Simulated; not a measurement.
# Fe3Pd, a composed functional: a self-consistent calculation at fixed positions

Program: an electronic-structure code (development build), plane waves with its own PAW datasets. The cell matches entry 1523349 of the Crystallography Open Database, at 0.999 times its volume per atom.

## Input

Lengths are in Å, energies in eV and positions fractional. Keys for the starting density, mixing and convergence are left out.

```yaml
crystal:
  lattice:
    - [3.816557, 0.0, 0.0]
    - [0.0, 3.816557, 0.0]
    - [0.0, 0.0, 3.816557]
  atoms:
    - { symbol: Fe, position: [0.0, 0.5, 0.5] }
    - { symbol: Fe, position: [0.5, 0.0, 0.5] }
    - { symbol: Fe, position: [0.5, 0.5, 0.0] }
    - { symbol: Pd, position: [0.0, 0.0, 0.0] }
kpoints:
  mp_grid: { grid: [5, 5, 5], shift: [0.0, 0.0, 0.0] }
magnetization:
  spin_polarized: false
scf:
  occupations: { method: gaussian, width: 0.0411 }
  lower_state_search: "off"
hamiltonian:
  pseudopotentials: { kind: paw }
  xc: { exchange: r2scan, correlation: pbesol }
basis:
  ecutwfc: 500
```

## Result

- Free energy: -20458.8557 eV per cell, -5114.7139 eV per atom (its zero depends on the PAW datasets)
- Energy extrapolated to zero smearing: -20458.8545 eV per cell
- Valence electrons: 66
- k-points at the start of the run: 10
- Spin: not polarised

Electrons near each atom are the smooth valence density's integral over a sphere (radii in Å: Fe 1.40, Pd 1.40). The spheres may overlap, only waves up to 11 Å⁻¹ are summed, and the values aren't ionic charges.

| Atom | Electrons |
|---|---|
| Fe 1 | 15.55 |
| Fe 2 | 15.55 |
| Fe 3 | 15.55 |
| Pd 4 | 17.44 |

Long-wave Fourier components of the smooth valence density, as the integral over the cell of the density times exp(-iG·r), in electrons:

| h k l | d, Å | Re | Im |
|---|---|---|---|
| 0 0 1 | 3.817 | 0.77 | 0.00 |
| 0 1 0 | 3.817 | 0.77 | 0.00 |
| 1 0 0 | 3.817 | 0.77 | 0.00 |
| 0 1 1 | 2.699 | -0.07 | 0.00 |
| 0 1 -1 | 2.699 | -0.07 | 0.00 |
| 1 0 1 | 2.699 | -0.07 | 0.00 |
| 1 0 -1 | 2.699 | -0.07 | 0.00 |
| 1 1 0 | 2.699 | -0.07 | 0.00 |
| 1 -1 0 | 2.699 | -0.07 | 0.00 |
| 1 1 1 | 2.204 | 35.9 | 0.00 |
| 1 1 -1 | 2.204 | 35.9 | 0.00 |
| 1 -1 1 | 2.204 | 35.9 | 0.00 |
| 1 -1 -1 | 2.204 | 35.9 | 0.00 |
| 0 0 2 | 1.908 | 30.8 | 0.00 |

This state isn't known to be the ground state. Spin polarisation was switched off, and a magnetic state may lie much lower.
